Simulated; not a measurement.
# O4Al2Rb2, r2SCAN: a self-consistent calculation at fixed positions

Program: an electronic-structure code (development build), plane waves with its own PAW datasets. The cell is strained, with displaced atoms. It was generated, and needn't be a real material.

## Input

Lengths are in Å, energies in eV and positions fractional. Keys for the starting density, mixing and convergence are left out.

```yaml
crystal:
  lattice:
    - [0.033508, 3.848726, 3.910652]
    - [4.020909, -0.079872, 4.024032]
    - [3.981513, 3.92271, -0.040476]
  atoms:
    - { symbol: O, position: [0.146086, 0.114131, 0.105395] }
    - { symbol: O, position: [0.606622, 0.137742, 0.122498] }
    - { symbol: O, position: [0.134941, 0.123788, 0.619389] }
    - { symbol: O, position: [0.152116, 0.60567, 0.119804] }
    - { symbol: Al, position: [0.981632, 0.034906, 0.988964] }
    - { symbol: Al, position: [0.273527, 0.239817, 0.231142] }
    - { symbol: Rb, position: [0.489013, 0.495667, 0.502395] }
    - { symbol: Rb, position: [0.72092, 0.771018, 0.746203] }
kpoints:
  mp_grid: { grid: [4, 4, 4], shift: [0.5, 0.0, 0.0] }
magnetization:
  spin_polarized: false
scf:
  occupations: { method: fermi_dirac, width: 0.0119 }
  lower_state_search: "off"
hamiltonian:
  pseudopotentials: { kind: paw }
  xc: r2scan
basis:
  ecutwfc: 500
```

## Result

- Free energy: -9921.1878 eV per cell, -1240.1485 eV per atom (its zero depends on the PAW datasets)
- Energy extrapolated to zero smearing: -9921.1878 eV per cell
- Valence electrons: 48
- k-points at the start of the run: 32
- Spin: not polarised

Electrons near each atom are the smooth valence density's integral over a sphere (radii in Å: O 0.95, Al 1.40, Rb 1.40). The spheres may overlap, only waves up to 11 Å⁻¹ are summed, and the values aren't ionic charges.

| Atom | Electrons |
|---|---|
| O 1 | 5.92 |
| O 2 | 6.02 |
| O 3 | 5.86 |
| O 4 | 5.79 |
| Al 5 | 4.79 |
| Al 6 | 5.88 |
| Rb 7 | 7.47 |
| Rb 8 | 7.47 |

Long-wave Fourier components of the smooth valence density, as the integral over the cell of the density times exp(-iG·r), in electrons:

| h k l | d, Å | Re | Im |
|---|---|---|---|
| 0 1 0 | 4.668 | 3.37 | -4.02 |
| 0 0 1 | 4.608 | 3.55 | -2.29 |
| 1 1 1 | 4.544 | 3.66 | 2.37 |
| 1 0 0 | 4.494 | -0.17 | -5.28 |
| 1 1 0 | 3.985 | -0.60 | 0.27 |
| 0 1 1 | 3.984 | -0.35 | 0.43 |
| 1 0 1 | 3.923 | -1.26 | -0.66 |
| 0 1 -1 | 2.852 | 8.41 | -1.56 |
| 1 2 1 | 2.843 | 8.41 | -1.13 |
| 1 -1 0 | 2.797 | 8.06 | 0.59 |
| 1 1 2 | 2.794 | 8.13 | 0.17 |
| 1 0 -1 | 2.792 | 7.74 | -1.22 |
| 2 1 1 | 2.743 | 7.53 | -0.14 |
| 1 2 0 | 2.438 | -8.37 | -9.03 |

This state isn't known to be the ground state.
